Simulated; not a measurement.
# Ga2Th, PBE with spin-orbit coupling: a self-consistent calculation at fixed positions

Program: an electronic-structure code (development build), plane waves with its own PAW datasets. The cell is a known structure type with other elements put in, at an estimated volume. It was generated, and needn't be a real material.

## Input

Lengths are in Å, energies in eV and positions fractional. Keys for the starting density, mixing and convergence are left out.

```yaml
crystal:
  lattice:
    - [4.396015, 0.0, 0.0]
    - [-2.198008, 3.807064, 0.0]
    - [0.0, 0.0, 4.187179]
  atoms:
    - { symbol: Ga, position: [0.3333, 0.6667, 0.5] }
    - { symbol: Ga, position: [0.6666, 0.3333, 0.5] }
    - { symbol: Th, position: [0.0, 0.0, 0.0] }
kpoints:
  mp_grid: { grid: [5, 5, 4], shift: [0.0, 0.0, 0.0] }
magnetization:
  noncollinear: true
  spin_orbit: true
scf:
  occupations: { method: gaussian, width: 0.0351 }
hamiltonian:
  pseudopotentials: { kind: paw_fr }
  xc: pbe
basis:
  ecutwfc: 420
```

## Result

- Free energy: -20874.9963 eV per cell, -6958.3321 eV per atom (its zero depends on the PAW datasets)
- Energy extrapolated to zero smearing: -20874.9958 eV per cell
- Valence electrons: 38
- k-points at the start of the run: 27
- Spin: spinor wavefunctions, with every site's spin moment under 0.01 μB

Electrons near each atom are the smooth valence density's integral over a sphere (radii in Å: Ga 1.40, Th 1.40). The spheres may overlap, only waves up to 11 Å⁻¹ are summed, and the values aren't ionic charges.

| Atom | Electrons |
|---|---|
| Ga 1 | 12.23 |
| Ga 2 | 12.23 |
| Th 3 | 8.41 |

Long-wave Fourier components of the smooth valence density, as its integral over the cell times exp(-iG·r), in electrons:

| h k l | d, Å | Re | Im |
|---|---|---|---|
| 0 0 1 | 4.187 | -14.7 | 0.00 |
| 0 1 0 | 3.807 | -4.61 | 0.00 |
| 1 -1 0 | 3.807 | -4.62 | 0.00 |
| 1 0 0 | 3.807 | -4.62 | 0.00 |
| 0 1 1 | 2.817 | 12.0 | 0.00 |
| 0 1 -1 | 2.817 | 12.0 | 0.00 |
| 1 -1 1 | 2.817 | 12.0 | 0.00 |
| 1 -1 -1 | 2.817 | 12.0 | 0.00 |
| 1 0 1 | 2.817 | 12.0 | 0.00 |
| 1 0 -1 | 2.817 | 12.0 | 0.00 |
| 1 -2 0 | 2.198 | 16.5 | 0.00 |
| 1 1 0 | 2.198 | 16.5 | 0.00 |
| 2 -1 0 | 2.198 | 16.5 | 0.01 |
| 0 0 2 | 2.094 | 15.6 | 0.00 |

This state isn't known to be the ground state.
